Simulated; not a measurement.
# O6Ti2Ni2, r2SCAN: a self-consistent calculation at fixed positions

Program: an electronic-structure code (development build), plane waves with its own PAW datasets. The cell is disordered. It was generated, and needn't be a real material.

## Input

Lengths are in Å, energies in eV and positions fractional. Keys for the starting density, mixing and convergence are left out.

```yaml
crystal:
  lattice:
    - [5.037014, -0.050393, 0.096027]
    - [-0.500824, 5.006073, 0.334292]
    - [0.64914, -0.392072, 4.338438]
  atoms:
    - { symbol: O, position: [0.152852, 0.426601, 0.066095] }
    - { symbol: O, position: [0.151311, 0.870462, 0.56596] }
    - { symbol: O, position: [0.887729, 0.234925, 0.431223] }
    - { symbol: O, position: [0.48771, 0.977942, 0.443264] }
    - { symbol: O, position: [0.295367, 0.622038, 0.339783] }
    - { symbol: O, position: [0.371262, 0.300967, 0.308595] }
    - { symbol: Ti, position: [0.382978, 0.940187, 0.963828] }
    - { symbol: Ti, position: [0.826876, 0.702913, 0.290586] }
    - { symbol: Ni, position: [0.912897, 0.118385, 0.878707] }
    - { symbol: Ni, position: [0.584253, 0.457515, 0.841572] }
kpoints:
  mp_grid: { grid: [4, 4, 4], shift: [0.0, 0.0, 0.5] }
magnetization:
  spin_polarized: false
scf:
  occupations: { method: gaussian, width: 0.1112 }
  lower_state_search: "off"
hamiltonian:
  pseudopotentials: { kind: paw }
  xc: r2scan
basis:
  ecutwfc: 500
```

## Result

- Free energy: -20091.9710 eV per cell, -2009.1971 eV per atom (its zero depends on the PAW datasets)
- Energy extrapolated to zero smearing: -20091.9444 eV per cell
- Valence electrons: 96
- k-points at the start of the run: 32
- Spin: not polarised

Electrons near each atom are the smooth valence density's integral over a sphere (radii in Å: O 0.95, Ti 1.40, Ni 1.38). The spheres may overlap, only waves up to 11 Å⁻¹ are summed, and the values aren't ionic charges.

| Atom | Electrons |
|---|---|
| O 1 | 5.53 |
| O 2 | 5.57 |
| O 3 | 5.43 |
| O 4 | 5.51 |
| O 5 | 5.55 |
| O 6 | 5.45 |
| Ti 7 | 10.68 |
| Ti 8 | 10.49 |
| Ni 9 | 17.52 |
| Ni 10 | 17.38 |

Long-wave Fourier components of the smooth valence density, as the integral over the cell of the density times exp(-iG·r), in electrons:

| h k l | d, Å | Re | Im |
|---|---|---|---|
| 0 1 0 | 5.012 | 1.62 | -6.94 |
| 1 0 0 | 4.941 | -2.99 | 4.05 |
| 0 0 1 | 4.341 | 12.1 | 4.07 |
| 1 -1 0 | 3.715 | 5.45 | 1.48 |
| 1 0 1 | 3.564 | -10.8 | 1.05 |
| 1 1 0 | 3.350 | 17.8 | -8.30 |
| 0 1 -1 | 3.314 | -12.2 | -14.0 |
| 0 1 1 | 3.249 | 9.34 | -4.66 |
| 1 -1 1 | 3.038 | 7.57 | 10.5 |
| 1 0 -1 | 3.025 | 7.38 | 6.02 |
| 1 1 1 | 2.787 | 19.4 | 20.7 |
| 1 -1 -1 | 2.648 | 4.69 | 0.85 |
| 1 1 -1 | 2.535 | -3.35 | -31.7 |
| 0 2 0 | 2.506 | 10.0 | 0.26 |

This state isn't known to be the ground state. Spin polarisation was switched off, and a magnetic state may lie much lower.
